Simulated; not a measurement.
# Ge4Rh4Yb4, PBE: a self-consistent calculation at fixed positions

Program: an electronic-structure code (development build), plane waves with its own PAW datasets. The cell is a known structure type with other elements put in, then strained and with its atoms displaced. It was generated, and needn't be a real material.

## Input

Lengths are in Å, energies in eV and positions fractional. Keys for the starting density, mixing and convergence are left out.

```yaml
crystal:
  lattice:
    - [6.691262, 0.018216, 0.004621]
    - [0.011402, 4.060062, -0.023275]
    - [0.00514, -0.041365, 7.523876]
  atoms:
    - { symbol: Ge, position: [0.791157, 0.264796, 0.605214] }
    - { symbol: Ge, position: [0.718588, 0.754719, 0.113343] }
    - { symbol: Ge, position: [0.29504, 0.256993, 0.892773] }
    - { symbol: Ge, position: [0.212551, 0.762385, 0.387146] }
    - { symbol: Rh, position: [0.151639, 0.242134, 0.57482] }
    - { symbol: Rh, position: [0.346178, 0.740635, 0.052749] }
    - { symbol: Rh, position: [0.637032, 0.255698, 0.939122] }
    - { symbol: Rh, position: [0.849001, 0.76411, 0.436306] }
    - { symbol: Yb, position: [0.503609, 0.263038, 0.298943] }
    - { symbol: Yb, position: [0.999342, 0.762183, 0.804251] }
    - { symbol: Yb, position: [0.011699, 0.263917, 0.195989] }
    - { symbol: Yb, position: [0.489261, 0.750773, 0.713197] }
kpoints:
  mp_grid: { grid: [3, 5, 3], shift: [0.5, 0.0, 0.5] }
magnetization:
  spin_polarized: false
scf:
  occupations: { method: fermi_dirac }
  lower_state_search: "off"
hamiltonian:
  pseudopotentials: { kind: paw }
  xc: pbe
basis:
  ecutwfc: 420
```

## Result

- Free energy: -97979.9319 eV per cell, -8164.9943 eV per atom (its zero depends on the PAW datasets)
- Energy extrapolated to zero smearing: -97979.6517 eV per cell
- Valence electrons: 220
- k-points at the start of the run: 23
- Spin: not polarised

Electrons near each atom are the smooth valence density's integral over a sphere (radii in Å: Ge 1.40, Rh 1.40, Yb 1.40). The spheres may overlap, only waves up to 11 Å⁻¹ are summed, and the values aren't ionic charges.

| Atom | Electrons |
|---|---|
| Ge 1 | 13.40 |
| Ge 2 | 13.37 |
| Ge 3 | 13.67 |
| Ge 4 | 13.36 |
| Rh 5 | 16.55 |
| Rh 6 | 16.64 |
| Rh 7 | 16.61 |
| Rh 8 | 16.56 |
| Yb 9 | 22.18 |
| Yb 10 | 22.20 |
| Yb 11 | 22.18 |
| Yb 12 | 22.28 |

Long-wave Fourier components of the smooth valence density, as its integral over the cell times exp(-iG·r), in electrons:

| h k l | d, Å | Re | Im |
|---|---|---|---|
| 0 0 1 | 7.524 | 3.84 | 1.33 |
| 1 0 0 | 6.691 | -0.72 | -3.34 |
| 1 0 1 | 5.003 | -13.4 | -3.24 |
| 1 0 -1 | 4.996 | -18.2 | -0.91 |
| 0 1 0 | 4.060 | -1.44 | 0.07 |
| 0 0 2 | 3.762 | -16.9 | 2.36 |
| 0 1 -1 | 3.590 | 20.6 | -1.30 |
| 0 1 1 | 3.556 | -25.1 | 3.84 |
| 1 1 0 | 3.479 | 2.47 | 1.45 |
| 1 -1 0 | 3.462 | 3.21 | -1.99 |
| 2 0 0 | 3.346 | 19.7 | 0.51 |
| 1 0 2 | 3.281 | 11.8 | -3.29 |
| 1 0 -2 | 3.277 | -10.2 | 6.64 |
| 1 1 -1 | 3.169 | -0.43 | -0.30 |

This state isn't known to be the ground state.
